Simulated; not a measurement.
# CaIr, PBEsol with spin-orbit coupling: a self-consistent calculation at fixed positions

Program: an electronic-structure code (development build), plane waves with its own PAW datasets. The cell is a known structure type with other elements put in, at an estimated volume. It was generated, and needn't be a real material.

## Input

Lengths are in Å, energies in eV and positions fractional. Keys for the starting density, mixing and convergence are left out.

```yaml
crystal:
  lattice:
    - [0.0, 2.54496983, 2.54496983]
    - [2.54496983, 0.0, 2.54496983]
    - [2.54496983, 2.54496983, 0.0]
  atoms:
    - { symbol: Ca, position: [0.0, 0.0, 0.0] }
    - { symbol: Ir, position: [0.5, 0.5, 0.5], spin: 1, spin_axis: [0.70711, 0.70711, 0.0] }
kpoints:
  mp_grid: { grid: [6, 6, 6], shift: [0.0, 0.0, 0.0] }
magnetization:
  noncollinear: true
  spin_orbit: true
scf:
  occupations: { method: fermi_dirac }
hamiltonian:
  pseudopotentials: { kind: paw_fr }
  xc: pbesol
basis:
  ecutwfc: 420
```

## Result

- Free energy: -13621.2541 eV per cell, -6810.6271 eV per atom (its zero depends on the PAW datasets)
- Energy extrapolated to zero smearing: -13621.2207 eV per cell
- Valence electrons: 27
- k-points at the start of the run: 46
- Spin: spinor wavefunctions, with every site's spin moment under 0.01 μB

Electrons near each atom are the smooth valence density's integral over a sphere (radii in Å: Ca 1.40, Ir 1.40). The spheres may overlap, only waves up to 11 Å⁻¹ are summed, and the values aren't ionic charges.

| Atom | Electrons |
|---|---|
| Ca 1 | 9.44 |
| Ir 2 | 16.15 |

Long-wave Fourier components of the smooth valence density, as its integral over the cell times exp(-iG·r), in electrons:

| h k l | d, Å | Re | Im |
|---|---|---|---|
| 0 0 1 | 2.939 | -4.20 | 0.00 |
| 0 1 0 | 2.939 | -4.20 | 0.00 |
| 1 0 0 | 2.939 | -4.20 | 0.00 |
| 1 1 1 | 2.939 | -4.20 | 0.00 |
| 0 1 1 | 2.545 | 13.2 | 0.00 |
| 1 0 1 | 2.545 | 13.2 | 0.00 |
| 1 1 0 | 2.545 | 13.2 | 0.00 |
| 0 1 -1 | 1.800 | 7.62 | 0.00 |
| 1 0 -1 | 1.800 | 7.62 | 0.00 |
| 1 1 2 | 1.800 | 7.62 | 0.00 |
| 1 2 1 | 1.800 | 7.62 | 0.00 |
| 1 -1 0 | 1.800 | 7.62 | 0.00 |
| 2 1 1 | 1.800 | 7.62 | 0.00 |
| 0 1 2 | 1.535 | -0.98 | 0.00 |

This state isn't known to be the ground state.
